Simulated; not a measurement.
# Ru4Ni4Ge4, r2SCAN: a self-consistent calculation at fixed positions

Program: an electronic-structure code (development build), plane waves with its own PAW datasets. The cell is a known structure type with other elements put in, at an estimated volume. It was generated, and needn't be a real material.

## Input

Lengths are in Å, energies in eV and positions fractional. Keys for the starting density, mixing and convergence are left out.

```yaml
crystal:
  lattice:
    - [6.341932, 0.0, 0.0]
    - [0.0, 3.988439, 0.0]
    - [0.0, 0.0, 6.800793]
  atoms:
    - { symbol: Ru, position: [0.00194, 0.25, 0.68763] }
    - { symbol: Ru, position: [0.49806, 0.75, 0.18763] }
    - { symbol: Ru, position: [0.50194, 0.25, 0.81237] }
    - { symbol: Ru, position: [0.99806, 0.75, 0.31237] }
    - { symbol: Ni, position: [0.34605, 0.25, 0.44589] }
    - { symbol: Ni, position: [0.15395, 0.75, 0.94589] }
    - { symbol: Ni, position: [0.84605, 0.25, 0.05411] }
    - { symbol: Ni, position: [0.65395, 0.75, 0.55411] }
    - { symbol: Ge, position: [0.21043, 0.25, 0.11862] }
    - { symbol: Ge, position: [0.28957, 0.75, 0.61862] }
    - { symbol: Ge, position: [0.71043, 0.25, 0.38138] }
    - { symbol: Ge, position: [0.78957, 0.75, 0.88138] }
kpoints:
  mp_grid: { grid: [3, 5, 3], shift: [0.5, 0.5, 0.0] }
magnetization:
  spin_polarized: false
scf:
  occupations: { method: cold, width: 0.0317 }
  lower_state_search: "off"
hamiltonian:
  pseudopotentials: { kind: paw }
  xc: r2scan
basis:
  ecutwfc: 500
```

## Result

- Free energy: -64155.1470 eV per cell, -5346.2622 eV per atom (its zero depends on the PAW datasets)
- Energy extrapolated to zero smearing: -64155.1461 eV per cell
- Valence electrons: 192
- k-points at the start of the run: 12
- Spin: not polarised

Electrons near each atom are the smooth valence density's integral over a sphere (radii in Å: Ru 1.40, Ni 1.38, Ge 1.40). The spheres may overlap, only waves up to 11 Å⁻¹ are summed, and the values aren't ionic charges.

| Atom | Electrons |
|---|---|
| Ru 1 | 14.94 |
| Ru 2 | 14.94 |
| Ru 3 | 14.94 |
| Ru 4 | 14.94 |
| Ni 5 | 17.89 |
| Ni 6 | 17.89 |
| Ni 7 | 17.89 |
| Ni 8 | 17.89 |
| Ge 9 | 13.24 |
| Ge 10 | 13.24 |
| Ge 11 | 13.24 |
| Ge 12 | 13.24 |

Long-wave Fourier components of the smooth valence density, as its integral over the cell times exp(-iG·r), in electrons:

| h k l | d, Å | Re | Im |
|---|---|---|---|
| 1 0 1 | 4.638 | 22.9 | 0.00 |
| 1 0 -1 | 4.638 | 22.9 | 0.00 |
| 0 1 1 | 3.440 | -7.59 | 0.00 |
| 0 1 -1 | 3.440 | 7.59 | 0.00 |
| 0 0 2 | 3.400 | 17.8 | 0.00 |
| 2 0 0 | 3.171 | -14.3 | 0.00 |
| 1 1 1 | 3.024 | 15.1 | 0.00 |
| 1 1 -1 | 3.024 | 15.1 | 0.00 |
| 1 -1 1 | 3.024 | -15.1 | 0.00 |
| 1 -1 -1 | 3.024 | -15.1 | 0.00 |
| 1 0 2 | 2.997 | -9.35 | 0.00 |
| 1 0 -2 | 2.997 | 9.35 | 0.00 |
| 2 0 1 | 2.874 | 5.32 | 0.00 |
| 2 0 -1 | 2.874 | -5.32 | 0.00 |

This state isn't known to be the ground state.
